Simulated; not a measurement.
# Ge2N3C2, PBE: a self-consistent calculation at fixed positions

Program: an electronic-structure code (development build), plane waves with its own PAW datasets. The cell is a crystal's, with a point defect. It was generated, and needn't be a real material.

## Input

Lengths are in Å, energies in eV and positions fractional. Keys for the starting density, mixing and convergence are left out.

```yaml
crystal:
  lattice:
    - [3.357143, 0.011982, 0.010555]
    - [-1.668195, 2.968366, 0.037515]
    - [0.031036, 0.145292, 9.9505]
  atoms:
    - { symbol: Ge, position: [0.98628, 0.97148, 0.49785] }
    - { symbol: Ge, position: [0.99422, 0.015083, 0.997302] }
    - { symbol: "N", position: [0.662765, 0.314285, 0.39017] }
    - { symbol: "N", position: [0.337441, 0.679283, 0.881499] }
    - { symbol: "N", position: [0.334625, 0.670487, 0.62148] }
    - { symbol: C, position: [0.648008, 0.326331, 0.252272] }
    - { symbol: C, position: [0.326819, 0.674266, 0.749942] }
kpoints:
  mp_grid: { grid: [6, 6, 2], shift: [0.5, 0.5, 0.0] }
magnetization:
  spin_polarized: false
scf:
  occupations: { method: gaussian, width: 0.2441 }
  lower_state_search: "off"
hamiltonian:
  pseudopotentials: { kind: paw }
  xc: pbe
basis:
  ecutwfc: 420
```

## Result

- Free energy: -10238.0539 eV per cell, -1462.5791 eV per atom (its zero depends on the PAW datasets)
- Energy extrapolated to zero smearing: -10238.0269 eV per cell
- Valence electrons: 51
- k-points at the start of the run: 36
- Spin: not polarised

Electrons near each atom are the smooth valence density's integral over a sphere (radii in Å: Ge 1.40, N 1.02, C 1.06). The spheres may overlap, only waves up to 11 Å⁻¹ are summed, and the values aren't ionic charges.

| Atom | Electrons |
|---|---|
| Ge 1 | 12.76 |
| Ge 2 | 12.49 |
| N 3 | 5.06 |
| N 4 | 5.17 |
| N 5 | 5.20 |
| C 6 | 3.72 |
| C 7 | 4.82 |

Long-wave Fourier components of the smooth valence density, as its integral over the cell times exp(-iG·r), in electrons:

| h k l | d, Å | Re | Im |
|---|---|---|---|
| 0 0 1 | 9.947 | -3.70 | 3.50 |
| 0 0 2 | 4.974 | 18.6 | 4.86 |
| 0 0 3 | 3.316 | 1.81 | 2.60 |
| 0 1 0 | 2.973 | 12.5 | 3.65 |
| 1 0 0 | 2.932 | 11.4 | -1.86 |
| 1 -1 0 | 2.915 | 11.2 | 3.06 |
| 0 1 1 | 2.872 | -8.37 | -1.33 |
| 1 0 1 | 2.828 | 10.2 | -3.47 |
| 0 1 -1 | 2.826 | 10.5 | 1.02 |
| 1 -1 -1 | 2.804 | 10.1 | 5.43 |
| 1 0 -1 | 2.798 | -7.64 | -1.63 |
| 1 -1 1 | 2.791 | -7.55 | 2.60 |
| 0 1 2 | 2.585 | 21.2 | 0.02 |
| 1 0 2 | 2.548 | 16.3 | 0.36 |

This state isn't known to be the ground state.
